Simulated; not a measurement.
# ErSnPd2, PBE: a self-consistent calculation at fixed positions

Program: an electronic-structure code (development build), plane waves with its own PAW datasets. The cell matches entry 1524550 of the Crystallography Open Database, at 0.997 times its volume per atom.

## Input

Lengths are in Å, energies in eV and positions fractional. Keys for the starting density, mixing and convergence are left out.

```yaml
crystal:
  lattice:
    - [0.0, 3.339054, 3.339054]
    - [3.339054, 0.0, 3.339054]
    - [3.339054, 3.339054, 0.0]
  atoms:
    - { symbol: Er, position: [0.0, 0.0, 0.0] }
    - { symbol: Sn, position: [0.5, 0.5, 0.5] }
    - { symbol: Pd, position: [0.25, 0.25, 0.25] }
    - { symbol: Pd, position: [0.75, 0.75, 0.75] }
kpoints:
  mp_grid: { grid: [5, 5, 5], shift: [0.0, 0.0, 0.0] }
magnetization:
  spin_polarized: false
scf:
  occupations: { method: fermi_dirac }
  lower_state_search: "off"
hamiltonian:
  pseudopotentials: { kind: paw }
  xc: pbe
basis:
  ecutwfc: 420
```

## Result

- Free energy: -32058.9940 eV per cell, -8014.7485 eV per atom (its zero depends on the PAW datasets)
- Energy extrapolated to zero smearing: -32058.6862 eV per cell
- Valence electrons: 72
- k-points at the start of the run: 10
- Spin: not polarised

Electrons near each atom are the smooth valence density's integral over a sphere (radii in Å: Er 1.40, Sn 1.40, Pd 1.40). The spheres may overlap, only waves up to 11 Å⁻¹ are summed, and the values aren't ionic charges.

| Atom | Electrons |
|---|---|
| Er 1 | 20.15 |
| Sn 2 | 12.33 |
| Pd 3 | 17.35 |
| Pd 4 | 17.35 |

Long-wave Fourier components of the smooth valence density, as its integral over the cell times exp(-iG·r), in electrons:

| h k l | d, Å | Re | Im |
|---|---|---|---|
| 0 1 0 | 3.856 | 6.90 | 0.00 |
| 1 0 0 | 3.856 | 6.90 | 0.00 |
| 0 0 1 | 3.856 | 6.90 | 0.00 |
| 1 1 1 | 3.856 | 6.90 | 0.00 |
| 0 1 1 | 3.339 | -0.84 | 0.00 |
| 1 0 1 | 3.339 | -0.84 | 0.00 |
| 1 1 0 | 3.339 | -0.84 | 0.00 |
| 0 1 -1 | 2.361 | 36.9 | 0.00 |
| 1 0 -1 | 2.361 | 36.9 | 0.00 |
| 1 -1 0 | 2.361 | 36.9 | 0.00 |
| 1 1 2 | 2.361 | 36.9 | 0.00 |
| 1 2 1 | 2.361 | 36.9 | 0.00 |
| 2 1 1 | 2.361 | 36.9 | 0.00 |
| 0 2 1 | 2.014 | 5.07 | 0.00 |

This state isn't known to be the ground state.
